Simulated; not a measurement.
# Se4TiZr, PBE: a self-consistent calculation at fixed positions

Program: an electronic-structure code (development build), plane waves with its own PAW datasets. The cell matches entry 1523424 of the Crystallography Open Database, at 1.042 times its volume per atom.

## Input

Lengths are in Å, energies in eV and positions fractional. Keys for the starting density, mixing and convergence are left out.

```yaml
crystal:
  lattice:
    - [6.18384, 0.0, 0.0]
    - [0.0, 3.719428, 0.0]
    - [0.0, 0.0, 6.285215]
  atoms:
    - { symbol: Se, position: [0.25, 0.0, 0.33] }
    - { symbol: Se, position: [0.75, 0.0, 0.67] }
    - { symbol: Ti, position: [0.0, 0.0, 0.0] }
    - { symbol: Se, position: [0.25, 0.5, 0.83] }
    - { symbol: Se, position: [0.75, 0.5, 0.17] }
    - { symbol: Zr, position: [0.0, 0.5, 0.5] }
kpoints:
  mp_grid: { grid: [3, 5, 3], shift: [0.5, 0.0, 0.5] }
magnetization:
  spin_polarized: false
scf:
  occupations: { method: fermi_dirac }
  lower_state_search: "off"
hamiltonian:
  pseudopotentials: { kind: paw }
  xc: pbe
basis:
  ecutwfc: 420
```

## Result

- Free energy: -28566.9537 eV per cell, -4761.1589 eV per atom (its zero depends on the PAW datasets)
- Energy extrapolated to zero smearing: -28566.9359 eV per cell
- Valence electrons: 88
- k-points at the start of the run: 15
- Spin: not polarised

Electrons near each atom are the smooth valence density's integral over a sphere (radii in Å: Se 1.40, Ti 1.40, Zr 1.40). The spheres may overlap, only waves up to 11 Å⁻¹ are summed, and the values aren't ionic charges.

| Atom | Electrons |
|---|---|
| Se 1 | 15.13 |
| Se 2 | 15.13 |
| Ti 3 | 10.77 |
| Se 4 | 15.08 |
| Se 5 | 15.08 |
| Zr 6 | 10.11 |

Long-wave Fourier components of the smooth valence density, as its integral over the cell times exp(-iG·r), in electrons:

| h k l | d, Å | Re | Im |
|---|---|---|---|
| 0 0 1 | 6.285 | 0.53 | 0.00 |
| 1 0 0 | 6.184 | 20.1 | 0.00 |
| 1 0 1 | 4.408 | 0.85 | 0.00 |
| 1 0 -1 | 4.408 | 0.88 | 0.00 |
| 0 1 0 | 3.719 | 1.09 | 0.00 |
| 0 1 1 | 3.201 | -8.02 | 0.00 |
| 0 1 -1 | 3.201 | -8.02 | 0.00 |
| 1 1 0 | 3.187 | 1.28 | 0.00 |
| 1 -1 0 | 3.187 | 1.28 | 0.00 |
| 0 0 2 | 3.143 | -10.4 | 0.00 |
| 2 0 0 | 3.092 | -30.9 | 0.00 |
| 1 1 1 | 2.843 | -24.5 | 0.00 |
| 1 1 -1 | 2.843 | 49.2 | 0.00 |
| 1 -1 1 | 2.843 | -24.5 | 0.00 |

This state isn't known to be the ground state.
